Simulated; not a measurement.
# Si4La2, a composed functional: a self-consistent calculation at fixed positions

Program: an electronic-structure code (development build), plane waves with its own PAW datasets. The cell is a known structure type with other elements put in, at an estimated volume. It was generated, and needn't be a real material.

## Input

Lengths are in Å, energies in eV and positions fractional. Keys for the starting density, mixing and convergence are left out.

```yaml
crystal:
  lattice:
    - [0.0, 4.142023, 0.0]
    - [4.142023, 0.0, 0.0]
    - [2.071012, 2.071012, -6.825151]
  atoms:
    - { symbol: Si, position: [0.4167, 0.4167, 0.1666] }
    - { symbol: Si, position: [0.1667, 0.6667, 0.6666] }
    - { symbol: Si, position: [0.3333, 0.8333, 0.3334] }
    - { symbol: Si, position: [0.5833, 0.5833, 0.8334] }
    - { symbol: La, position: [0.0, 0.0, 0.0] }
    - { symbol: La, position: [0.75, 0.25, 0.5] }
kpoints:
  mp_grid: { grid: [3, 3, 2], shift: [0, 0, 0] }
magnetization:
  spin_polarized: false
scf:
  occupations: { method: fermi_dirac }
hamiltonian:
  pseudopotentials: { kind: paw }
  xc:
    exchange: pbe
    correlation: pbe
    exx: [{ coeff: 0.225, omega: 1.167 }, { coeff: 0.062 }]
basis:
  ecutwfc: 420
```

## Result

The hybrid ran on the mesh above. Its free energy and density were then corrected to a 5×5×3 mesh, by adding the change that a PBE run showed between the two meshes.

- Free energy: -15054.9256 eV per cell, -2509.1543 eV per atom (its zero depends on the PAW datasets)
- Valence electrons: 38
- k-points at the start of the run: 8
- Spin: not polarised

Electrons near each atom are the smooth valence density's integral over a sphere (radii in Å: Si 1.40, La 1.40). The spheres may overlap, only waves up to 11 Å⁻¹ are summed, and the values aren't ionic charges.

| Atom | Electrons |
|---|---|
| Si 1 | 3.71 |
| Si 2 | 3.71 |
| Si 3 | 3.71 |
| Si 4 | 3.71 |
| La 5 | 8.34 |
| La 6 | 8.34 |

Long-wave Fourier components of the smooth valence density, as its integral over the cell times exp(-iG·r), in electrons:

| h k l | d, Å | Re | Im |
|---|---|---|---|
| 0 1 0 | 3.964 | 2.56 | -2.56 |
| 0 1 1 | 3.964 | 2.56 | 2.56 |
| 1 0 0 | 3.964 | 2.56 | 2.56 |
| 1 0 1 | 3.964 | 2.56 | -2.56 |
| 0 0 2 | 3.413 | 6.76 | 0.00 |
| 0 1 2 | 3.063 | 4.09 | -4.09 |
| 0 1 -1 | 3.063 | 4.09 | 4.09 |
| 1 0 2 | 3.063 | 4.09 | 4.09 |
| 1 0 -1 | 3.063 | 4.09 | -4.09 |
| 1 1 0 | 2.692 | 7.90 | 0.00 |
| 1 1 2 | 2.692 | 7.90 | 0.00 |
| 1 -1 1 | 2.692 | 7.91 | 0.00 |
| 1 -1 -1 | 2.692 | 7.91 | 0.00 |
| 0 1 3 | 2.280 | 2.67 | 2.67 |

This state isn't known to be the ground state.
